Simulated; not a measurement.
# SLu, Hartree-Fock: a self-consistent calculation at fixed positions

Program: an electronic-structure code (development build), plane waves with its own PAW datasets. The cell is a known structure type with other elements put in, at an estimated volume. It was generated, and needn't be a real material.

## Input

Lengths are in Å, energies in eV and positions fractional. Keys for the starting density, mixing and convergence are left out.

```yaml
crystal:
  lattice:
    - [0.0, 2.717581, 2.717581]
    - [2.717581, 0.0, 2.717581]
    - [2.717581, 2.717581, 0.0]
  atoms:
    - { symbol: S, position: [0.5, 0.5, 0.5] }
    - { symbol: Lu, position: [0.0, 0.0, 0.0] }
kpoints:
  mp_grid: { grid: [4, 4, 4], shift: [0, 0, 0] }
magnetization:
  spin_polarized: false
scf:
  occupations: { method: fermi_dirac }
hamiltonian:
  pseudopotentials: { kind: paw }
  xc: hf
basis:
  ecutwfc: 420
```

## Result

The hybrid ran on the mesh above. Its free energy and density were then corrected to a 6×6×6 mesh, by adding the change that a PBE run showed between the two meshes.

- Free energy: -15499.8435 eV per cell, -7749.9218 eV per atom (its zero depends on the PAW datasets)
- Valence electrons: 31
- k-points at the start of the run: 8
- Spin: not polarised

Electrons near each atom are the smooth valence density's integral over a sphere (radii in Å: S 1.32, Lu 1.40). The spheres may overlap, only waves up to 11 Å⁻¹ are summed, and the values aren't ionic charges.

| Atom | Electrons |
|---|---|
| S 1 | 5.65 |
| Lu 2 | 22.82 |

Long-wave Fourier components of the smooth valence density, as its integral over the cell times exp(-iG·r), in electrons:

| h k l | d, Å | Re | Im |
|---|---|---|---|
| 0 0 1 | 3.138 | 14.7 | 0.00 |
| 0 1 0 | 3.138 | 14.7 | 0.00 |
| 1 0 0 | 3.138 | 14.7 | 0.00 |
| 1 1 1 | 3.138 | 14.7 | 0.00 |
| 0 1 1 | 2.718 | 18.3 | 0.00 |
| 1 0 1 | 2.718 | 18.3 | 0.00 |
| 1 1 0 | 2.718 | 18.3 | 0.00 |
| 0 1 -1 | 1.922 | 12.7 | 0.00 |
| 1 0 -1 | 1.922 | 12.7 | 0.00 |
| 1 1 2 | 1.922 | 12.7 | 0.00 |
| 1 2 1 | 1.922 | 12.7 | 0.00 |
| 1 -1 0 | 1.922 | 12.7 | 0.00 |
| 2 1 1 | 1.922 | 12.7 | 0.00 |
| 0 1 2 | 1.639 | 9.78 | 0.00 |

This state isn't known to be the ground state.
